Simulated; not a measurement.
# In2O6, r2SCAN: a self-consistent calculation at fixed positions

Program: an electronic-structure code (development build), plane waves with its own PAW datasets. The cell is a crystal's, with a point defect. It was generated, and needn't be a real material.

## Input

Lengths are in Å, energies in eV and positions fractional. Keys for the starting density, mixing and convergence are left out.

```yaml
crystal:
  lattice:
    - [2.685301, 4.692526, 0.018617]
    - [-2.78453, 4.749816, 0.007475]
    - [0.010738, 0.014519, 5.230349]
  atoms:
    - { symbol: In, position: [0.343525, 0.344216, 0.484347] }
    - { symbol: In, position: [0.661466, 0.680738, 0.48883] }
    - { symbol: O, position: [0.61973, 0.357871, 0.29365] }
    - { symbol: O, position: [0.018131, 0.623577, 0.268912] }
    - { symbol: O, position: [0.363277, 0.974601, 0.283703] }
    - { symbol: O, position: [0.037287, 0.353334, 0.719853] }
    - { symbol: O, position: [0.383533, 0.616051, 0.727431] }
    - { symbol: O, position: [0.65275, 0.003019, 0.7134] }
kpoints:
  mp_grid: { grid: [4, 4, 4], shift: [0.5, 0.0, 0.0] }
magnetization:
  spin_polarized: false
scf:
  occupations: { method: fermi_dirac }
  lower_state_search: "off"
hamiltonian:
  pseudopotentials: { kind: paw }
  xc: r2scan
total_charge: -1
basis:
  ecutwfc: 500
```

## Result

- Free energy: -14614.0641 eV per cell, -1826.7580 eV per atom (its zero depends on the PAW datasets)
- Energy extrapolated to zero smearing: -14613.7834 eV per cell
- Valence electrons: 63
- k-points at the start of the run: 32
- Spin: not polarised

Electrons near each atom are the smooth valence density's integral over a sphere (radii in Å: In 1.40, O 0.95). The spheres may overlap, only waves up to 11 Å⁻¹ are summed, and the values aren't ionic charges.

| Atom | Electrons |
|---|---|
| In 1 | 12.35 |
| In 2 | 11.94 |
| O 3 | 5.63 |
| O 4 | 5.53 |
| O 5 | 5.53 |
| O 6 | 5.45 |
| O 7 | 5.50 |
| O 8 | 5.46 |

Long-wave Fourier components of the smooth valence density, as its integral over the cell times exp(-iG·r), in electrons:

| h k l | d, Å | Re | Im |
|---|---|---|---|
| 0 0 1 | 5.230 | -26.9 | -1.70 |
| 0 1 0 | 4.776 | -13.5 | 0.42 |
| 1 1 0 | 4.720 | -11.7 | 2.30 |
| 1 0 0 | 4.690 | -14.6 | -1.30 |
| 0 1 -1 | 3.528 | 7.38 | -0.59 |
| 0 1 1 | 3.525 | 9.40 | 0.73 |
| 1 1 1 | 3.514 | 7.70 | -0.75 |
| 1 0 1 | 3.503 | 9.64 | 0.33 |
| 1 1 -1 | 3.494 | 8.24 | -0.79 |
| 1 0 -1 | 3.481 | 11.0 | -1.33 |
| 1 2 0 | 2.753 | 4.06 | -3.62 |
| 1 -1 0 | 2.734 | 3.37 | 2.70 |
| 2 1 0 | 2.703 | -1.50 | -0.05 |
| 0 0 2 | 2.615 | -8.80 | 2.56 |

This state isn't known to be the ground state.
